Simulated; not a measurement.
# ScK, PBE with spin-orbit coupling: a self-consistent calculation at fixed positions

Program: an electronic-structure code (development build), plane waves with its own PAW datasets. The cell is a known structure type with other elements put in, at an estimated volume, with no exact symmetry. It was generated, and needn't be a real material.

## Input

Lengths are in Å, energies in eV and positions fractional. Keys for the starting density, mixing and convergence are left out.

```yaml
crystal:
  lattice:
    - [-0.04538948, 2.99873136, 3.02599426]
    - [3.00993492, -0.06217705, 3.04278183]
    - [2.91077154, 2.91635555, 0.03698633]
  atoms:
    - { symbol: Sc, position: [0.993331, 0.001102, 0.026519] }
    - { symbol: K, position: [0.49026, 0.496338, 0.512018] }
kpoints:
  mp_grid: { grid: [5, 5, 5], shift: [0.5, 0.5, 0.5] }
magnetization:
  noncollinear: true
  spin_orbit: true
scf:
  occupations: { method: fermi_dirac }
hamiltonian:
  pseudopotentials: { kind: paw_fr }
  xc: pbe
basis:
  ecutwfc: 420
```

## Result

- Free energy: -3670.4908 eV per cell, -1835.2454 eV per atom (its zero depends on the PAW datasets)
- Energy extrapolated to zero smearing: -3670.4720 eV per cell
- Valence electrons: 20
- k-points at the start of the run: 63
- Spin: spinor wavefunctions, with every site's spin moment under 0.01 μB

Electrons near each atom are the smooth valence density's integral over a sphere (radii in Å: Sc 1.40, K 1.40). The spheres may overlap, only waves up to 11 Å⁻¹ are summed, and the values aren't ionic charges.

| Atom | Electrons |
|---|---|
| Sc 1 | 9.42 |
| K 2 | 8.07 |

Long-wave Fourier components of the smooth valence density, as its integral over the cell times exp(-iG·r), in electrons:

| h k l | d, Å | Re | Im |
|---|---|---|---|
| 0 1 0 | 3.528 | 1.40 | -0.18 |
| 1 0 0 | 3.502 | 1.40 | -0.05 |
| 1 1 1 | 3.430 | 1.31 | -0.95 |
| 0 0 1 | 3.374 | 1.26 | -0.72 |
| 1 1 0 | 3.015 | 11.1 | 0.63 |
| 1 0 1 | 2.986 | 11.0 | -0.84 |
| 0 1 1 | 2.980 | 10.9 | -1.32 |
| 1 -1 0 | 2.162 | 8.04 | 0.36 |
| 1 2 1 | 2.139 | 7.89 | -0.52 |
| 2 1 1 | 2.130 | 7.86 | -0.17 |
| 0 1 -1 | 2.114 | 7.73 | 1.04 |
| 1 0 -1 | 2.101 | 7.61 | 1.37 |
| 1 1 2 | 2.060 | 7.32 | -1.49 |
| 0 2 1 | 1.832 | 1.11 | -0.58 |

This state isn't known to be the ground state.
